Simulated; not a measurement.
# Pd4Ce2In2Sc2Na2O4H4, PBE: a self-consistent calculation at fixed positions

Program: an electronic-structure code (development build), plane waves with its own PAW datasets. The cell is a stack of two films. It was generated, and needn't be a real material.

## Input

Lengths are in Å, energies in eV and positions fractional. Keys for the starting density, mixing and convergence are left out.

```yaml
crystal:
  lattice:
    - [11.438024, 0.044154, 0.059844]
    - [0.511969, -4.017893, 0.015805]
    - [0.037399, -0.023095, 7.181427]
  atoms:
    - { symbol: Pd, position: [0.991262, 0.850089, 0.488775] }
    - { symbol: Pd, position: [0.622689, 0.499755, 0.048311] }
    - { symbol: Pd, position: [0.439639, 0.109965, 0.152528] }
    - { symbol: Pd, position: [0.906928, 0.364797, 0.229528] }
    - { symbol: Ce, position: [0.708457, 0.969633, 0.320511] }
    - { symbol: Ce, position: [0.180957, 0.234771, 0.414425] }
    - { symbol: In, position: [0.453401, 0.603214, 0.369806] }
    - { symbol: In, position: [0.017526, 0.804397, 0.09255] }
    - { symbol: Sc, position: [0.171464, 0.319621, 0.787858] }
    - { symbol: Sc, position: [0.549737, 0.814752, 0.832695] }
    - { symbol: Na, position: [0.310963, 0.821269, 0.626224] }
    - { symbol: Na, position: [0.882827, 0.309225, 0.606857] }
    - { symbol: O, position: [0.063752, 0.805416, 0.731127] }
    - { symbol: O, position: [0.669852, 0.296454, 0.879986] }
    - { symbol: H, position: [0.994536, 0.783641, 0.798069] }
    - { symbol: H, position: [0.726369, 0.353248, 0.819028] }
    - { symbol: O, position: [0.666141, 0.815014, 0.597402] }
    - { symbol: O, position: [0.5077, 0.32, 0.649877] }
    - { symbol: H, position: [0.739084, 0.811001, 0.617178] }
    - { symbol: H, position: [0.442848, 0.314831, 0.592402] }
kpoints:
  mp_grid: { grid: [2, 5, 3], shift: [0.5, 0.5, 0.5] }
magnetization:
  spin_polarized: false
scf:
  occupations: { method: fermi_dirac }
  lower_state_search: "off"
hamiltonian:
  pseudopotentials: { kind: paw }
  xc: pbe
basis:
  ecutwfc: 420
```

## Result

- Free energy: -61805.7703 eV per cell, -3090.2885 eV per atom (its zero depends on the PAW datasets)
- Energy extrapolated to zero smearing: -61805.4281 eV per cell
- Valence electrons: 190
- k-points at the start of the run: 15
- Spin: not polarised

Electrons near each atom are the smooth valence density's integral over a sphere (radii in Å: Pd 1.40, Ce 1.40, In 1.40, Sc 1.40, Na 1.40, O 0.95, H 0.66). The spheres may overlap, only waves up to 11 Å⁻¹ are summed, and the values aren't ionic charges.

| Atom | Electrons |
|---|---|
| Pd 1 | 17.62 |
| Pd 2 | 19.06 |
| Pd 3 | 17.30 |
| Pd 4 | 17.36 |
| Ce 5 | 9.44 |
| Ce 6 | 9.48 |
| In 7 | 11.66 |
| In 8 | 11.57 |
| Sc 9 | 9.60 |
| Sc 10 | 9.99 |
| Na 11 | 8.74 |
| Na 12 | 8.69 |
| O 13 | 5.92 |
| O 14 | 6.55 |
| H 15 | 1.18 |
| H 16 | 1.51 |
| O 17 | 6.03 |
| O 18 | 5.92 |
| H 19 | 1.46 |
| H 20 | 1.46 |

Long-wave Fourier components of the smooth valence density, as its integral over the cell times exp(-iG·r), in electrons:

| h k l | d, Å | Re | Im |
|---|---|---|---|
| 1 0 0 | 11.351 | -2.71 | 13.5 |
| 0 0 1 | 7.181 | -10.6 | -16.1 |
| 1 0 1 | 6.095 | -11.4 | 10.8 |
| 1 0 -1 | 6.043 | -31.9 | 13.7 |
| 2 0 0 | 5.676 | 41.1 | -9.06 |
| 2 0 1 | 4.474 | 30.4 | -36.1 |
| 2 0 -1 | 4.432 | -22.0 | -3.38 |
| 0 1 0 | 4.020 | -1.11 | 0.70 |
| 1 1 0 | 3.944 | 6.91 | -8.27 |
| 3 0 0 | 3.784 | 13.5 | 10.4 |
| 1 -1 0 | 3.651 | 3.25 | -15.5 |
| 0 0 2 | 3.591 | -4.52 | -21.5 |
| 0 1 1 | 3.517 | -22.0 | -9.51 |
| 0 1 -1 | 3.498 | -2.69 | -12.8 |

This state isn't known to be the ground state.
